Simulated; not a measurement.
# F12Er2Ag2, a composed functional: a self-consistent calculation at fixed positions

Program: an electronic-structure code (development build), plane waves with its own PAW datasets. The cell is a known structure type with other elements put in, at an estimated volume. It was generated, and needn't be a real material.

## Input

Lengths are in Å, energies in eV and positions fractional. Keys for the starting density, mixing and convergence are left out.

```yaml
crystal:
  lattice:
    - [5.137285, 0.0, 0.0]
    - [0.0, 5.137285, 0.0]
    - [0.0, 0.0, 9.878904]
  atoms:
    - { symbol: F, position: [0.733, 0.733, 0.0] }
    - { symbol: F, position: [0.267, 0.733, 0.5] }
    - { symbol: F, position: [0.267, 0.267, 0.0] }
    - { symbol: F, position: [0.733, 0.267, 0.5] }
    - { symbol: F, position: [0.812, 0.188, 0.135] }
    - { symbol: F, position: [0.812, 0.812, 0.635] }
    - { symbol: F, position: [0.188, 0.812, 0.135] }
    - { symbol: F, position: [0.188, 0.188, 0.635] }
    - { symbol: F, position: [0.812, 0.812, 0.365] }
    - { symbol: F, position: [0.812, 0.188, 0.865] }
    - { symbol: F, position: [0.188, 0.188, 0.365] }
    - { symbol: F, position: [0.188, 0.812, 0.865] }
    - { symbol: Er, position: [0.0, 0.0, 0.0] }
    - { symbol: Er, position: [0.0, 0.0, 0.5] }
    - { symbol: Ag, position: [0.5, 0.5, 0.25] }
    - { symbol: Ag, position: [0.5, 0.5, 0.75] }
kpoints:
  mp_grid: { grid: [4, 4, 2], shift: [0.5, 0.5, 0.5] }
magnetization:
  spin_polarized: false
scf:
  occupations: { method: fermi_dirac }
  lower_state_search: "off"
hamiltonian:
  pseudopotentials: { kind: paw }
  xc: { exchange: { slater: 0.39, b88: 0.61 }, correlation: pbe }
basis:
  ecutwfc: 420
```

## Result

- Free energy: -48628.4856 eV per cell, -3039.2804 eV per atom (its zero depends on the PAW datasets)
- Energy extrapolated to zero smearing: -48627.9256 eV per cell
- Valence electrons: 166
- k-points at the start of the run: 3
- Spin: not polarised

Electrons near each atom are the smooth valence density's integral over a sphere (radii in Å: F 0.96, Er 1.40, Ag 1.40). The spheres may overlap, only waves up to 11 Å⁻¹ are summed, and the values aren't ionic charges.

| Atom | Electrons |
|---|---|
| F 1 | 6.65 |
| F 2 | 6.65 |
| F 3 | 6.65 |
| F 4 | 6.65 |
| F 5 | 6.68 |
| F 6 | 6.68 |
| F 7 | 6.68 |
| F 8 | 6.68 |
| F 9 | 6.68 |
| F 10 | 6.68 |
| F 11 | 6.68 |
| F 12 | 6.68 |
| Er 13 | 21.47 |
| Er 14 | 21.47 |
| Ag 15 | 17.51 |
| Ag 16 | 17.51 |

Long-wave Fourier components of the smooth valence density, as its integral over the cell times exp(-iG·r), in electrons:

| h k l | d, Å | Re | Im |
|---|---|---|---|
| 0 1 0 | 5.137 | 21.5 | 0.00 |
| 1 0 0 | 5.137 | 21.5 | 0.00 |
| 0 0 2 | 4.939 | 23.9 | 0.00 |
| 1 1 0 | 3.633 | 67.2 | 0.00 |
| 1 -1 0 | 3.633 | 67.2 | 0.00 |
| 0 1 2 | 3.561 | 54.8 | 0.00 |
| 0 1 -2 | 3.561 | 54.8 | 0.00 |
| 1 0 2 | 3.561 | 54.8 | 0.00 |
| 1 0 -2 | 3.561 | 54.8 | 0.00 |
| 1 1 1 | 3.409 | 3.34 | 0.00 |
| 1 1 -1 | 3.409 | 3.34 | 0.00 |
| 1 -1 1 | 3.409 | -3.34 | 0.00 |
| 1 -1 -1 | 3.409 | -3.34 | 0.00 |
| 1 1 2 | 2.926 | 2.92 | 0.00 |

This state isn't known to be the ground state.
